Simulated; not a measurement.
# Lu4Ru4B8, a composed functional: a self-consistent calculation at fixed positions

Program: an electronic-structure code (development build), plane waves with its own PAW datasets. The cell matches entry 1510751 of the Crystallography Open Database, at 1.012 times its volume per atom.

## Input

Lengths are in Å, energies in eV and positions fractional. Keys for the starting density, mixing and convergence are left out.

```yaml
crystal:
  lattice:
    - [5.83227046, 0.0, 0.0]
    - [0.0, 5.24994702, 0.0]
    - [0.0, 0.0, 6.30917328]
  atoms:
    - { symbol: Lu, position: [0.0105, 0.25, 0.1648] }
    - { symbol: Lu, position: [0.4895, 0.75, 0.6648] }
    - { symbol: Lu, position: [0.5105, 0.25, 0.3352] }
    - { symbol: Lu, position: [0.9895, 0.75, 0.8352] }
    - { symbol: Ru, position: [0.1816, 0.25, 0.6824] }
    - { symbol: Ru, position: [0.3184, 0.75, 0.1824] }
    - { symbol: Ru, position: [0.6816, 0.25, 0.8176] }
    - { symbol: Ru, position: [0.8184, 0.75, 0.3176] }
    - { symbol: B, position: [0.358, 0.084, 0.964] }
    - { symbol: B, position: [0.142, 0.916, 0.464] }
    - { symbol: B, position: [0.858, 0.416, 0.536] }
    - { symbol: B, position: [0.642, 0.584, 0.036] }
    - { symbol: B, position: [0.642, 0.916, 0.036] }
    - { symbol: B, position: [0.858, 0.084, 0.536] }
    - { symbol: B, position: [0.142, 0.584, 0.464] }
    - { symbol: B, position: [0.358, 0.416, 0.964] }
kpoints:
  mp_grid: { grid: [3, 4, 3], shift: [0.5, 0.0, 0.5] }
magnetization:
  spin_polarized: false
scf:
  occupations: { method: fermi_dirac, width: 0.0136 }
  lower_state_search: "off"
hamiltonian:
  pseudopotentials: { kind: paw }
  xc:
    exchange: { pbe: { weight: 1.0, kappa: 0.657, mu: 0.1919 } }
    correlation: pbesol
basis:
  ecutwfc: 420
```

## Result

- Free energy: -83527.6656 eV per cell, -5220.4791 eV per atom (its zero depends on the PAW datasets)
- Energy extrapolated to zero smearing: -83527.6628 eV per cell
- Valence electrons: 188
- k-points at the start of the run: 12
- Spin: not polarised

Electrons near each atom are the smooth valence density's integral over a sphere (radii in Å: Lu 1.40, Ru 1.40, B 1.15). The spheres may overlap, only waves up to 11 Å⁻¹ are summed, and the values aren't ionic charges.

| Atom | Electrons |
|---|---|
| Lu 1 | 23.12 |
| Lu 2 | 23.12 |
| Lu 3 | 23.12 |
| Lu 4 | 23.12 |
| Ru 5 | 15.48 |
| Ru 6 | 15.48 |
| Ru 7 | 15.48 |
| Ru 8 | 15.48 |
| B 9 | 3.17 |
| B 10 | 3.17 |
| B 11 | 3.17 |
| B 12 | 3.17 |
| B 13 | 3.17 |
| B 14 | 3.17 |
| B 15 | 3.17 |
| B 16 | 3.17 |

Long-wave Fourier components of the smooth valence density, as its integral over the cell times exp(-iG·r), in electrons:

| h k l | d, Å | Re | Im |
|---|---|---|---|
| 1 0 1 | 4.283 | 22.9 | 0.00 |
| 1 0 -1 | 4.283 | 22.9 | 0.00 |
| 0 1 1 | 4.035 | -23.1 | 0.00 |
| 0 1 -1 | 4.035 | 23.1 | 0.00 |
| 1 1 1 | 3.319 | 8.30 | 0.00 |
| 1 1 -1 | 3.319 | 8.30 | 0.00 |
| 1 -1 1 | 3.319 | -8.30 | 0.00 |
| 1 -1 -1 | 3.319 | -8.30 | 0.00 |
| 0 0 2 | 3.155 | -49.8 | 0.00 |
| 2 0 0 | 2.916 | 40.0 | 0.00 |
| 1 0 2 | 2.775 | -25.1 | 0.00 |
| 1 0 -2 | 2.775 | 25.1 | 0.00 |
| 2 0 1 | 2.647 | 14.5 | 0.00 |
| 2 0 -1 | 2.647 | -14.5 | 0.00 |

This state isn't known to be the ground state.
